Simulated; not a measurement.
# Sc6RhMg2, PBE: a self-consistent calculation at fixed positions

Program: an electronic-structure code (development build), plane waves with its own PAW datasets. The cell is a known structure type with other elements put in, at an estimated volume. It was generated, and needn't be a real material.

## Input

Lengths are in Å, energies in eV and positions fractional. Keys for the starting density, mixing and convergence are left out.

```yaml
crystal:
  lattice:
    - [3.576103, 6.193988, 0.0]
    - [-3.576103, 6.193988, 0.0]
    - [0.0, 0.0, 3.55655]
  atoms:
    - { symbol: Sc, position: [0.242, 0.758, 0.0] }
    - { symbol: Sc, position: [0.758, 0.0, 0.0] }
    - { symbol: Sc, position: [0.0, 0.242, 0.0] }
    - { symbol: Sc, position: [0.6068, 0.3932, 0.5] }
    - { symbol: Sc, position: [0.3932, 0.0, 0.5] }
    - { symbol: Sc, position: [0.0, 0.6068, 0.5] }
    - { symbol: Rh, position: [0.0, 0.0, 0.5] }
    - { symbol: Mg, position: [0.3333, 0.3334, 0.0] }
    - { symbol: Mg, position: [0.6667, 0.6666, 0.0] }
kpoints:
  mp_grid: { grid: [3, 3, 5], shift: [0.0, 0.0, 0.0] }
magnetization:
  spin_polarized: false
scf:
  occupations: { method: fermi_dirac, width: 0.1326 }
  lower_state_search: "off"
hamiltonian:
  pseudopotentials: { kind: paw }
  xc: pbe
basis:
  ecutwfc: 420
```

## Result

- Free energy: -23063.3602 eV per cell, -2562.5956 eV per atom (its zero depends on the PAW datasets)
- Energy extrapolated to zero smearing: -23063.0213 eV per cell
- Valence electrons: 103
- k-points at the start of the run: 12
- Spin: not polarised

Electrons near each atom are the smooth valence density's integral over a sphere (radii in Å: Sc 1.40, Rh 1.40, Mg 1.40). The spheres may overlap, only waves up to 11 Å⁻¹ are summed, and the values aren't ionic charges.

| Atom | Electrons |
|---|---|
| Sc 1 | 10.01 |
| Sc 2 | 10.01 |
| Sc 3 | 10.01 |
| Sc 4 | 9.71 |
| Sc 5 | 9.71 |
| Sc 6 | 9.71 |
| Rh 7 | 16.84 |
| Mg 8 | 9.41 |
| Mg 9 | 9.41 |

Long-wave Fourier components of the smooth valence density, as its integral over the cell times exp(-iG·r), in electrons:

| h k l | d, Å | Re | Im |
|---|---|---|---|
| 0 1 0 | 6.194 | 11.1 | 0.00 |
| 1 0 0 | 6.194 | 11.2 | 0.00 |
| 1 1 0 | 6.194 | 11.2 | 0.00 |
| 1 -1 0 | 3.576 | 11.3 | -2.33 |
| 1 2 0 | 3.576 | 11.3 | -2.33 |
| 2 1 0 | 3.576 | 11.3 | 2.33 |
| 0 0 1 | 3.557 | 3.32 | 0.00 |
| 0 2 0 | 3.097 | 6.83 | 0.00 |
| 2 0 0 | 3.097 | 6.81 | 0.00 |
| 2 2 0 | 3.097 | 6.81 | 0.00 |
| 0 1 1 | 3.084 | -7.37 | 0.00 |
| 0 1 -1 | 3.084 | -7.37 | 0.00 |
| 1 0 1 | 3.084 | -7.37 | 0.00 |
| 1 0 -1 | 3.084 | -7.37 | 0.00 |

This state isn't known to be the ground state.
